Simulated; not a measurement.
# BaTiO3, HSE06: a self-consistent calculation at fixed positions

Program: an electronic-structure code (development build), plane waves with its own PAW datasets. The cell matches entry 9016084 of the Crystallography Open Database, at 0.988 times its volume per atom.

## Input

Lengths are in Å, energies in eV and positions fractional. Keys for the starting density, mixing and convergence are left out.

```yaml
crystal:
  lattice:
    - [-3.96779371, 0.0, 0.0]
    - [0.0, -2.8254384, 2.83415259]
    - [0.0, 2.8254384, 2.83415259]
  atoms:
    - { symbol: Ba, position: [0.0, 0.0, 0.0] }
    - { symbol: Ti, position: [0.5, 0.5079, 0.5079], spin: 1.0 }
    - { symbol: O, position: [0.0, 0.4921, 0.4921] }
    - { symbol: O, position: [0.5, 0.99371, 0.50251] }
    - { symbol: O, position: [0.5, 0.50251, 0.99371] }
kpoints:
  mp_grid: { grid: [3, 3, 3], shift: [0, 0, 0] }
magnetization:
  spin_polarized: true
scf:
  occupations: { method: methfessel_paxton, width: 0.2602 }
hamiltonian:
  pseudopotentials: { kind: paw }
  xc: hse06
basis:
  ecutwfc: 420
```

## Result

The hybrid ran on the mesh above. Its free energy and density were then corrected to a 5×5×5 mesh, by adding the change that a PBE run showed between the two meshes.

- Free energy: -10163.4679 eV per cell, -2032.6936 eV per atom (its zero depends on the PAW datasets)
- Valence electrons: 40
- k-points at the start of the run: 8
- Spin: collinear, with every site's spin moment under 0.01 μB

Electrons near each atom are the smooth valence density's integral over a sphere (radii in Å: Ba 1.40, Ti 1.40, O 0.95). The spheres may overlap, only waves up to 11 Å⁻¹ are summed, and the values aren't ionic charges.

| Atom | Electrons |
|---|---|
| Ba 1 | 7.44 |
| Ti 2 | 11.66 |
| O 3 | 5.76 |
| O 4 | 5.75 |
| O 5 | 5.75 |

Long-wave Fourier components of the smooth valence density, as its integral over the cell times exp(-iG·r), in electrons:

| h k l | d, Å | Re | Im |
|---|---|---|---|
| 0 1 0 | 4.002 | -8.46 | 0.47 |
| 0 0 1 | 4.002 | -8.46 | 0.47 |
| 1 0 0 | 3.968 | -8.47 | 0.00 |
| 0 1 1 | 2.834 | 5.39 | -0.47 |
| 0 1 -1 | 2.825 | 5.43 | 0.00 |
| 1 0 1 | 2.818 | 5.39 | -0.81 |
| 1 0 -1 | 2.818 | 5.39 | 0.81 |
| 1 1 0 | 2.818 | 5.39 | -0.81 |
| 1 -1 0 | 2.818 | 5.39 | 0.81 |
| 1 1 1 | 2.306 | 7.15 | 1.11 |
| 1 -1 -1 | 2.306 | 7.15 | -1.11 |
| 1 1 -1 | 2.301 | 7.10 | 0.00 |
| 1 -1 1 | 2.301 | 7.10 | 0.00 |
| 0 2 0 | 2.001 | 14.8 | -0.01 |

This state isn't known to be the ground state. A hybrid can settle in a wrong state on a partly filled d or f shell, so these values are doubtful.
